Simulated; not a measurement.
# Tb4Mo2Si4C2, PBE: a self-consistent calculation at fixed positions

Program: an electronic-structure code (development build), plane waves with its own PAW datasets. The cell is a known structure type with other elements put in, then strained and with its atoms displaced. It was generated, and needn't be a real material.

## Input

Lengths are in Å, energies in eV and positions fractional. Keys for the starting density, mixing and convergence are left out.

```yaml
crystal:
  lattice:
    - [6.846817, -0.048124, -0.003813]
    - [-0.048124, 6.994868, 0.135227]
    - [-0.002291, 0.081239, 4.273368]
  atoms:
    - { symbol: Tb, position: [0.172982, 0.684142, 0.527078] }
    - { symbol: Tb, position: [0.311054, 0.183028, 0.498225] }
    - { symbol: Tb, position: [0.8239, 0.327446, 0.464265] }
    - { symbol: Tb, position: [0.682201, 0.807065, 0.512134] }
    - { symbol: Mo, position: [0.009498, 0.017659, 0.982787] }
    - { symbol: Mo, position: [0.487578, 0.506257, 0.022919] }
    - { symbol: Si, position: [0.367173, 0.878448, 0.027723] }
    - { symbol: Si, position: [0.117531, 0.377813, 0.977772] }
    - { symbol: Si, position: [0.647756, 0.127491, 0.972781] }
    - { symbol: Si, position: [0.855792, 0.616441, 0.985861] }
    - { symbol: C, position: [0.017632, 0.995424, 0.475064] }
    - { symbol: C, position: [0.526862, 0.485981, 0.507797] }
kpoints:
  mp_grid: { grid: [3, 3, 4], shift: [0.0, 0.0, 0.0] }
magnetization:
  spin_polarized: false
scf:
  occupations: { method: fermi_dirac }
  lower_state_search: "off"
hamiltonian:
  pseudopotentials: { kind: paw }
  xc: pbe
basis:
  ecutwfc: 420
```

## Result

- Free energy: -52718.0209 eV per cell, -4393.1684 eV per atom (its zero depends on the PAW datasets)
- Energy extrapolated to zero smearing: -52716.5712 eV per cell
- Valence electrons: 128
- k-points at the start of the run: 19
- Spin: not polarised

Electrons near each atom are the smooth valence density's integral over a sphere (radii in Å: Tb 1.40, Mo 1.40, Si 1.40, C 1.06). The spheres may overlap, only waves up to 11 Å⁻¹ are summed, and the values aren't ionic charges.

| Atom | Electrons |
|---|---|
| Tb 1 | 17.01 |
| Tb 2 | 17.03 |
| Tb 3 | 17.09 |
| Tb 4 | 17.01 |
| Mo 5 | 12.75 |
| Mo 6 | 12.70 |
| Si 7 | 3.43 |
| Si 8 | 3.56 |
| Si 9 | 3.38 |
| Si 10 | 3.50 |
| C 11 | 3.74 |
| C 12 | 3.73 |

Long-wave Fourier components of the smooth valence density, as its integral over the cell times exp(-iG·r), in electrons:

| h k l | d, Å | Re | Im |
|---|---|---|---|
| 0 1 0 | 6.990 | -2.09 | -0.34 |
| 1 0 0 | 6.846 | 2.47 | -1.07 |
| 1 -1 0 | 4.926 | 14.2 | -0.93 |
| 1 1 0 | 4.858 | 11.7 | -4.65 |
| 0 0 1 | 4.271 | -34.6 | -0.03 |
| 0 1 1 | 3.708 | -4.00 | 0.83 |
| 1 0 -1 | 3.625 | -4.27 | -2.28 |
| 1 0 1 | 3.623 | 1.86 | 0.54 |
| 0 1 -1 | 3.584 | 6.25 | -3.57 |
| 0 2 0 | 3.495 | -11.4 | -2.00 |
| 2 0 0 | 3.423 | -11.0 | -2.21 |
| 1 -1 -1 | 3.272 | 16.5 | 3.18 |
| 1 1 1 | 3.250 | 14.8 | -1.42 |
| 1 -1 1 | 3.184 | 14.8 | 4.43 |

This state isn't known to be the ground state.
